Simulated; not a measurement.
# Ca2O4H4, a composed functional: a self-consistent calculation at fixed positions

Program: an electronic-structure code (development build), plane waves with its own PAW datasets. The cell is a known structure type with other elements put in, at an estimated volume, with no exact symmetry. It was generated, and needn't be a real material.

## Input

Lengths are in Å, energies in eV and positions fractional. Keys for the starting density, mixing and convergence are left out.

```yaml
crystal:
  lattice:
    - [-0.11765475, 6.05350171, -0.10055686]
    - [-3.41972876, 0.06792254, 0.03270656]
    - [-0.04468567, -0.07931981, 4.86803963]
  atoms:
    - { symbol: Ca, position: [0.000434, 0.999388, 0.000881] }
    - { symbol: Ca, position: [0.500884, 0.502055, 0.002037] }
    - { symbol: O, position: [0.336461, 0.996396, 0.75012] }
    - { symbol: O, position: [0.833873, 0.503695, 0.745632] }
    - { symbol: O, position: [0.16568, 0.49901, 0.252837] }
    - { symbol: O, position: [0.66601, 0.002601, 0.2545] }
    - { symbol: H, position: [0.334656, 0.003991, 0.547967] }
    - { symbol: H, position: [0.835523, 0.498904, 0.552827] }
    - { symbol: H, position: [0.168633, 0.497552, 0.451789] }
    - { symbol: H, position: [0.664192, 0.003487, 0.452538] }
kpoints:
  mp_grid: { grid: [3, 5, 4], shift: [0.0, 0.0, 0.0] }
magnetization:
  spin_polarized: false
scf:
  occupations: { method: fermi_dirac, width: 0.0946 }
  lower_state_search: "off"
hamiltonian:
  pseudopotentials: { kind: paw }
  xc: { exchange: { b88: 0.28, rpbe: 0.72 }, correlation: vwn5 }
basis:
  ecutwfc: 420
```

## Result

- Free energy: -6068.6264 eV per cell, -606.8626 eV per atom (its zero depends on the PAW datasets)
- Energy extrapolated to zero smearing: -6068.6264 eV per cell
- Valence electrons: 48
- k-points at the start of the run: 31
- Spin: not polarised

Electrons near each atom are the smooth valence density's integral over a sphere (radii in Å: Ca 1.40, O 0.95, H 0.66). The spheres may overlap, only waves up to 11 Å⁻¹ are summed, and the values aren't ionic charges.

| Atom | Electrons |
|---|---|
| Ca 1 | 8.64 |
| Ca 2 | 8.65 |
| O 3 | 5.89 |
| O 4 | 5.94 |
| O 5 | 5.91 |
| O 6 | 5.91 |
| H 7 | 1.02 |
| H 8 | 1.14 |
| H 9 | 1.06 |
| H 10 | 1.07 |

Long-wave Fourier components of the smooth valence density, as its integral over the cell times exp(-iG·r), in electrons:

| h k l | d, Å | Re | Im |
|---|---|---|---|
| 1 0 0 | 6.048 | -0.09 | 0.07 |
| 0 0 1 | 4.865 | 12.1 | -0.11 |
| 1 0 -1 | 3.854 | 0.03 | -0.13 |
| 1 0 1 | 3.730 | -0.10 | -0.16 |
| 0 1 0 | 3.417 | -0.01 | 0.18 |
| 1 1 0 | 3.027 | 1.04 | -0.03 |
| 2 0 0 | 3.024 | 1.46 | -0.03 |
| 1 -1 0 | 2.926 | 0.91 | 0.01 |
| 0 1 1 | 2.823 | -0.23 | 0.13 |
| 0 1 -1 | 2.771 | 0.38 | 0.09 |
| 2 0 -1 | 2.608 | 26.2 | -0.01 |
| 1 1 1 | 2.571 | 25.6 | -0.36 |
| 1 1 -1 | 2.569 | -3.75 | 0.02 |
| 1 -1 -1 | 2.545 | -3.67 | 0.04 |

This state isn't known to be the ground state.
